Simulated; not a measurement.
# LiMg15O16, PBE +U: a self-consistent calculation at fixed positions

Program: an electronic-structure code (development build), plane waves with its own PAW datasets. The cell is a crystal's, with a point defect. It was generated, and needn't be a real material.

## Input

Lengths are in Å, energies in eV and positions fractional. Keys for the starting density, mixing and convergence are left out.

```yaml
crystal:
  lattice:
    - [-4.24576633, 4.24576633, 4.24576633]
    - [4.24576633, -4.24576633, 4.24576633]
    - [4.24576633, 4.24576633, -4.24576633]
  atoms:
    - { symbol: Li, position: [0.0, 0.0, 0.0] }
    - { symbol: Mg, position: [0.0, 0.25, 0.75] }
    - { symbol: Mg, position: [0.0, 0.5, 0.5] }
    - { symbol: Mg, position: [0.0, 0.75, 0.25] }
    - { symbol: Mg, position: [0.25, 0.0, 0.75] }
    - { symbol: Mg, position: [0.25, 0.25, 0.5] }
    - { symbol: Mg, position: [0.25, 0.5, 0.25] }
    - { symbol: Mg, position: [0.25, 0.75, 0.0] }
    - { symbol: Mg, position: [0.5, 0.0, 0.5] }
    - { symbol: Mg, position: [0.5, 0.25, 0.25] }
    - { symbol: Mg, position: [0.5, 0.5, 0.0] }
    - { symbol: Mg, position: [0.5, 0.75, 0.75] }
    - { symbol: Mg, position: [0.75, 0.0, 0.25] }
    - { symbol: Mg, position: [0.75, 0.25, 0.0] }
    - { symbol: Mg, position: [0.75, 0.5, 0.75] }
    - { symbol: Mg, position: [0.75, 0.75, 0.5] }
    - { symbol: O, position: [0.5, 0.5, 0.5] }
    - { symbol: O, position: [0.5, 0.75, 0.25] }
    - { symbol: O, position: [0.5, 0.0, 0.0] }
    - { symbol: O, position: [0.5, 0.25, 0.75] }
    - { symbol: O, position: [0.75, 0.5, 0.25] }
    - { symbol: O, position: [0.734978284, 0.734978284, 0.0] }
    - { symbol: O, position: [0.734978284, 0.0, 0.734978284] }
    - { symbol: O, position: [0.75, 0.25, 0.5] }
    - { symbol: O, position: [0.0, 0.5, 0.0] }
    - { symbol: O, position: [0.0, 0.734978284, 0.734978284], spin: 1.0 }
    - { symbol: O, position: [0.0, 0.0, 0.5] }
    - { symbol: O, position: [0.0, 0.265021716, 0.265021716] }
    - { symbol: O, position: [0.25, 0.5, 0.75] }
    - { symbol: O, position: [0.25, 0.75, 0.5] }
    - { symbol: O, position: [0.265021716, 0.0, 0.265021716] }
    - { symbol: O, position: [0.265021716, 0.265021716, 0.0] }
kpoints:
  mp_grid: { grid: [3, 3, 3], shift: [0.0, 0.0, 0.0] }
magnetization:
  spin_polarized: true
scf:
  occupations: { method: gaussian, width: 0.087 }
hamiltonian:
  pseudopotentials: { kind: paw }
  xc: pbe
  hubbard:
    projectors: all-electron-ortho-atomic
    sites: [{ species: O, l: p, u_eff: 5.68 }]
basis:
  ecutwfc: 420
```

## Result

- Free energy: -38163.3117 eV per cell, -1192.6035 eV per atom (its zero depends on the PAW datasets)
- Energy extrapolated to zero smearing: -38163.2986 eV per cell
- Valence electrons: 249
- k-points at the start of the run: 6
- Spin: collinear, with every site's spin moment under 0.01 μB

Electrons near each atom are the smooth valence density's integral over a sphere (radii in Å: Li 1.40, Mg 1.40, O 0.95). The spheres may overlap, only waves up to 11 Å⁻¹ are summed, and the values aren't ionic charges.

| Atom | Electrons |
|---|---|
| Li 1 | 2.93 |
| Mg 2 | 9.56 |
| Mg 3 | 9.84 |
| Mg 4 | 9.56 |
| Mg 5 | 9.56 |
| Mg 6 | 9.56 |
| Mg 7 | 9.56 |
| Mg 8 | 9.56 |
| Mg 9 | 9.84 |
| Mg 10 | 9.56 |
| Mg 11 | 9.84 |
| Mg 12 | 9.56 |
| Mg 13 | 9.56 |
| Mg 14 | 9.56 |
| Mg 15 | 9.56 |
| Mg 16 | 9.56 |
| O 17 | 5.83 |
| O 18 | 5.83 |
| O 19 | 5.83 |
| O 20 | 5.83 |
| O 21 | 5.83 |
| O 22 | 5.81 |
| O 23 | 5.81 |
| O 24 | 5.83 |
| O 25 | 5.83 |
| O 26 | 5.81 |
| O 27 | 5.83 |
| O 28 | 5.81 |
| O 29 | 5.83 |
| O 30 | 5.83 |
| O 31 | 5.81 |
| O 32 | 5.81 |

Long-wave Fourier components of the smooth valence density, as its integral over the cell times exp(-iG·r), in electrons:

| h k l | d, Å | Re | Im |
|---|---|---|---|
| 0 0 1 | 6.004 | -8.50 | 0.00 |
| 0 1 0 | 6.004 | -8.50 | 0.00 |
| 0 1 -1 | 6.004 | -8.50 | 0.00 |
| 1 0 0 | 6.004 | -8.50 | 0.00 |
| 1 0 -1 | 6.004 | -8.50 | 0.00 |
| 1 -1 0 | 6.004 | -8.50 | 0.00 |
| 1 1 -1 | 4.246 | -5.56 | 0.00 |
| 1 -1 1 | 4.246 | -5.56 | 0.00 |
| 1 -1 -1 | 4.246 | -5.56 | 0.00 |
| 0 1 1 | 3.467 | -7.27 | 0.00 |
| 0 1 -2 | 3.467 | -7.27 | 0.00 |
| 0 2 -1 | 3.467 | -7.27 | 0.00 |
| 1 0 1 | 3.467 | -7.27 | 0.00 |
| 1 0 -2 | 3.467 | -7.27 | 0.00 |

This state isn't known to be the ground state.
